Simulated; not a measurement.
# NaScO2, a composed functional: a self-consistent calculation at fixed positions

Program: an electronic-structure code (development build), plane waves with its own PAW datasets. The cell is strained, with displaced atoms. It was generated, and needn't be a real material.

## Input

Lengths are in Å, energies in eV and positions fractional. Keys for the starting density, mixing and convergence are left out.

```yaml
crystal:
  lattice:
    - [3.210965, -0.010815, -0.000665]
    - [-1.614849, 2.814369, -1.9e-05]
    - [0.005105, -1.873333, 5.511369]
  atoms:
    - { symbol: Na, position: [0.453699, 0.872639, 0.49874] }
    - { symbol: Sc, position: [0.989927, 0.070792, 0.009695] }
    - { symbol: O, position: [0.269557, 0.523167, 0.756132] }
    - { symbol: O, position: [0.694051, 0.439671, 0.20243] }
kpoints:
  mp_grid: { grid: [7, 7, 3], shift: [0.5, 0.0, 0.0] }
magnetization:
  spin_polarized: false
scf:
  occupations: { method: fermi_dirac }
  lower_state_search: "off"
hamiltonian:
  pseudopotentials: { kind: paw }
  xc:
    exchange: { pbe: { weight: 1.0, kappa: 0.841, mu: 0.2393 } }
    correlation: pbesol
basis:
  ecutwfc: 420
```

## Result

- Free energy: -4782.6722 eV per cell, -1195.6680 eV per atom (its zero depends on the PAW datasets)
- Energy extrapolated to zero smearing: -4782.6722 eV per cell
- Valence electrons: 32
- k-points at the start of the run: 74
- Spin: not polarised

Electrons near each atom are the smooth valence density's integral over a sphere (radii in Å: Na 1.40, Sc 1.40, O 0.95). The spheres may overlap, only waves up to 11 Å⁻¹ are summed, and the values aren't ionic charges.

| Atom | Electrons |
|---|---|
| Na 1 | 8.61 |
| Sc 2 | 9.86 |
| O 3 | 5.64 |
| O 4 | 5.72 |

Long-wave Fourier components of the smooth valence density, as the integral over the cell of the density times exp(-iG·r), in electrons:

| h k l | d, Å | Re | Im |
|---|---|---|---|
| 0 0 1 | 5.511 | 2.77 | -0.27 |
| 0 1 -1 | 2.769 | 1.73 | -6.83 |
| 1 -1 0 | 2.757 | -0.75 | 5.98 |
| 0 0 2 | 2.756 | 4.42 | -2.71 |
| 1 0 0 | 2.741 | -2.38 | -1.70 |
| 0 1 0 | 2.659 | 1.51 | 1.15 |
| 1 -1 1 | 2.648 | 2.46 | -1.64 |
| 1 0 -1 | 2.635 | 3.35 | 2.59 |
| 0 1 -2 | 2.324 | 16.2 | 1.55 |
| 1 -1 -1 | 2.316 | 16.4 | -1.23 |
| 1 0 1 | 2.306 | 17.0 | 3.36 |
| 0 1 1 | 2.140 | -2.66 | -6.91 |
| 1 -1 2 | 2.135 | -2.77 | 3.84 |
| 1 0 -2 | 2.128 | -1.68 | -0.61 |

This state isn't known to be the ground state.
